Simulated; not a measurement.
# AlSmSi, RPBE: a self-consistent calculation at fixed positions

Program: an electronic-structure code (development build), plane waves with its own PAW datasets. The cell is a known structure type with other elements put in, at an estimated volume. It was generated, and needn't be a real material.

## Input

Lengths are in Å, energies in eV and positions fractional. Keys for the starting density, mixing and convergence are left out.

```yaml
crystal:
  lattice:
    - [0.0, 3.324819, 3.324819]
    - [3.324819, 0.0, 3.324819]
    - [3.324819, 3.324819, 0.0]
  atoms:
    - { symbol: Al, position: [0.0, 0.0, 0.0] }
    - { symbol: Sm, position: [0.5, 0.5, 0.5] }
    - { symbol: Si, position: [0.25, 0.25, 0.25] }
kpoints:
  mp_grid: { grid: [5, 5, 5], shift: [0.0, 0.0, 0.0] }
magnetization:
  spin_polarized: false
scf:
  occupations: { method: fermi_dirac }
  lower_state_search: "off"
hamiltonian:
  pseudopotentials: { kind: paw }
  xc: rpbe
basis:
  ecutwfc: 420
```

## Result

- Free energy: -9430.7816 eV per cell, -3143.5939 eV per atom (its zero depends on the PAW datasets)
- Energy extrapolated to zero smearing: -9430.4265 eV per cell
- Valence electrons: 23
- k-points at the start of the run: 10
- Spin: not polarised

Electrons near each atom are the smooth valence density's integral over a sphere (radii in Å: Al 1.40, Sm 1.40, Si 1.40). The spheres may overlap, only waves up to 11 Å⁻¹ are summed, and the values aren't ionic charges.

| Atom | Electrons |
|---|---|
| Al 1 | 1.84 |
| Sm 2 | 13.78 |
| Si 3 | 3.27 |

Long-wave Fourier components of the smooth valence density, as the integral over the cell of the density times exp(-iG·r), in electrons:

| h k l | d, Å | Re | Im |
|---|---|---|---|
| 0 0 1 | 3.839 | -9.57 | -1.83 |
| 0 1 0 | 3.839 | -9.57 | -1.83 |
| 1 0 0 | 3.839 | -9.57 | -1.83 |
| 1 1 1 | 3.839 | -9.57 | 1.83 |
| 0 1 1 | 3.325 | 8.73 | 0.00 |
| 1 0 1 | 3.325 | 8.73 | 0.00 |
| 1 1 0 | 3.325 | 8.73 | 0.00 |
| 0 1 -1 | 2.351 | 6.90 | 0.00 |
| 1 0 -1 | 2.351 | 6.90 | 0.00 |
| 1 1 2 | 2.351 | 6.90 | 0.00 |
| 1 -1 0 | 2.351 | 6.90 | 0.00 |
| 1 2 1 | 2.351 | 6.90 | 0.00 |
| 2 1 1 | 2.351 | 6.90 | 0.00 |
| 0 1 2 | 2.005 | -5.31 | -0.08 |

This state isn't known to be the ground state. Spin polarisation was switched off, and a magnetic state may lie much lower.
